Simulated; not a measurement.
# Cs2Pb2F6, a composed functional: a self-consistent calculation at fixed positions

Program: an electronic-structure code (development build), plane waves with its own PAW datasets. The cell is a slab in vacuum. It was generated, and needn't be a real material.

## Input

Lengths are in Å, energies in eV and positions fractional. Keys for the starting density, mixing and convergence are left out.

```yaml
crystal:
  lattice:
    - [6.590989, 0.0, 0.0]
    - [-0.416838, 9.186822, 0.0]
    - [0.0, 0.0, 19.4048051]
  atoms:
    - { symbol: Cs, position: [0.366562, 0.119465, 0.4581627] }
    - { symbol: Cs, position: [0.364932, 0.621558, 0.46186096] }
    - { symbol: Pb, position: [0.867222, 0.871142, 0.456213] }
    - { symbol: Pb, position: [0.844494, 0.369468, 0.45612711] }
    - { symbol: F, position: [0.646685, 0.866698, 0.56196417] }
    - { symbol: F, position: [0.870238, 0.60854, 0.43803584] }
    - { symbol: F, position: [0.096017, 0.403758, 0.55359053] }
    - { symbol: F, position: [0.898314, 0.110497, 0.46657551] }
    - { symbol: F, position: [0.590596, 0.412056, 0.5449841] }
    - { symbol: F, position: [0.146455, 0.879594, 0.529171] }
kpoints:
  mp_grid: { grid: [3, 2, 1], shift: [0.5, 0.0, 0.0] }
magnetization:
  spin_polarized: false
scf:
  occupations: { method: fermi_dirac }
  lower_state_search: "off"
hamiltonian:
  pseudopotentials: { kind: paw }
  xc: { exchange: r2scan, correlation: pbe }
efield:
  axis: 3
  dipole_correction: true
  amplitude: -0.15
basis:
  ecutwfc: 500
```

## Result

- Free energy: -40071.1748 eV per cell, -4007.1175 eV per atom (its zero depends on the PAW datasets)
- Energy extrapolated to zero smearing: -40071.1748 eV per cell
- Valence electrons: 88
- k-points at the start of the run: 4
- Spin: not polarised

Electrons near each atom are the smooth valence density's integral over a sphere (radii in Å: Cs 1.40, Pb 1.40, F 0.96). The spheres may overlap, only waves up to 11 Å⁻¹ are summed, and the values aren't ionic charges.

| Atom | Electrons |
|---|---|
| Cs 1 | 6.67 |
| Cs 2 | 6.67 |
| Pb 3 | 11.79 |
| Pb 4 | 11.76 |
| F 5 | 6.61 |
| F 6 | 6.74 |
| F 7 | 6.61 |
| F 8 | 6.74 |
| F 9 | 6.64 |
| F 10 | 6.67 |

Long-wave Fourier components of the smooth valence density, as its integral over the cell times exp(-iG·r), in electrons:

| h k l | d, Å | Re | Im |
|---|---|---|---|
| 0 0 1 | 19.405 | -83.2 | -7.10 |
| 0 0 2 | 9.702 | 69.7 | 12.7 |
| 0 1 0 | 9.187 | -1.90 | 2.34 |
| 0 1 1 | 8.303 | 1.63 | -2.08 |
| 0 1 -1 | 8.303 | 1.38 | -1.93 |
| 0 1 2 | 6.671 | -0.55 | 1.43 |
| 0 1 -2 | 6.671 | -0.24 | 0.78 |
| 1 0 0 | 6.584 | 15.5 | 17.3 |
| 0 0 3 | 6.468 | -50.3 | -15.9 |
| 1 0 1 | 6.235 | -10.4 | -21.3 |
| 1 0 -1 | 6.235 | -19.3 | -10.9 |
| 1 -1 0 | 5.470 | 2.18 | -1.39 |
| 1 0 2 | 5.448 | 4.54 | 22.3 |
| 1 0 -2 | 5.448 | 21.4 | 3.02 |

This state isn't known to be the ground state.
